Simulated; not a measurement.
# Rh2, PBE: a self-consistent calculation at fixed positions

Program: an electronic-structure code (development build), plane waves with its own PAW datasets. The system is an isolated atom, molecule or cluster in a periodic box.

## Input

Lengths are in Å, energies in eV and positions fractional. Keys for the starting density, mixing and convergence are left out.

```yaml
crystal:
  lattice:
    - [12.073323, 0.0, 0.0]
    - [0.0, 8.85455, 0.0]
    - [0.0, 0.0, 7.156074]
  atoms:
    - { symbol: Rh, position: [0.918447, 0.654214, 0.359431] }
    - { symbol: Rh, position: [0.126785, 0.471271, 0.395313] }
kpoints:
  mp_grid: { grid: [1, 1, 1], shift: [0.0, 0.0, 0.0] }
magnetization:
  spin_polarized: false
scf:
  occupations: { method: fermi_dirac }
  lower_state_search: "off"
hamiltonian:
  pseudopotentials: { kind: paw }
  xc: pbe
basis:
  ecutwfc: 420
```

## Result

- Free energy: -12795.4733 eV per cell, -6397.7367 eV per atom (its zero depends on the PAW datasets)
- Energy extrapolated to zero smearing: -12795.0843 eV per cell
- Valence electrons: 34
- k-points at the start of the run: 1
- Spin: not polarised

Electrons near each atom are the smooth valence density's integral over a sphere (radii in Å: Rh 1.40). The spheres may overlap, only waves up to 11 Å⁻¹ are summed, and the values aren't ionic charges.

| Atom | Electrons |
|---|---|
| Rh 1 | 15.68 |
| Rh 2 | 15.68 |

Long-wave Fourier components of the smooth valence density, as its integral over the cell times exp(-iG·r), in electrons:

| h k l | d, Å | Re | Im |
|---|---|---|---|
| 1 0 0 | 12.073 | 25.9 | -3.71 |
| 0 1 0 | 8.855 | -24.8 | 10.3 |
| 0 0 1 | 7.156 | -22.1 | -21.4 |
| 1 1 0 | 7.140 | -26.6 | 15.8 |
| 1 -1 0 | 7.140 | -10.3 | -2.65 |
| 1 0 1 | 6.156 | -17.6 | -12.8 |
| 1 0 -1 | 6.156 | -15.8 | 20.4 |
| 2 0 0 | 6.037 | 7.65 | -2.23 |
| 0 1 1 | 5.566 | 24.4 | 9.64 |
| 0 1 -1 | 5.566 | 8.96 | -20.9 |
| 1 1 1 | 5.054 | 27.1 | 6.48 |
| 1 1 -1 | 5.054 | 7.41 | -27.4 |
| 1 -1 1 | 5.054 | 3.46 | 5.67 |
| 1 -1 -1 | 5.054 | 11.0 | -6.26 |

This state isn't known to be the ground state.
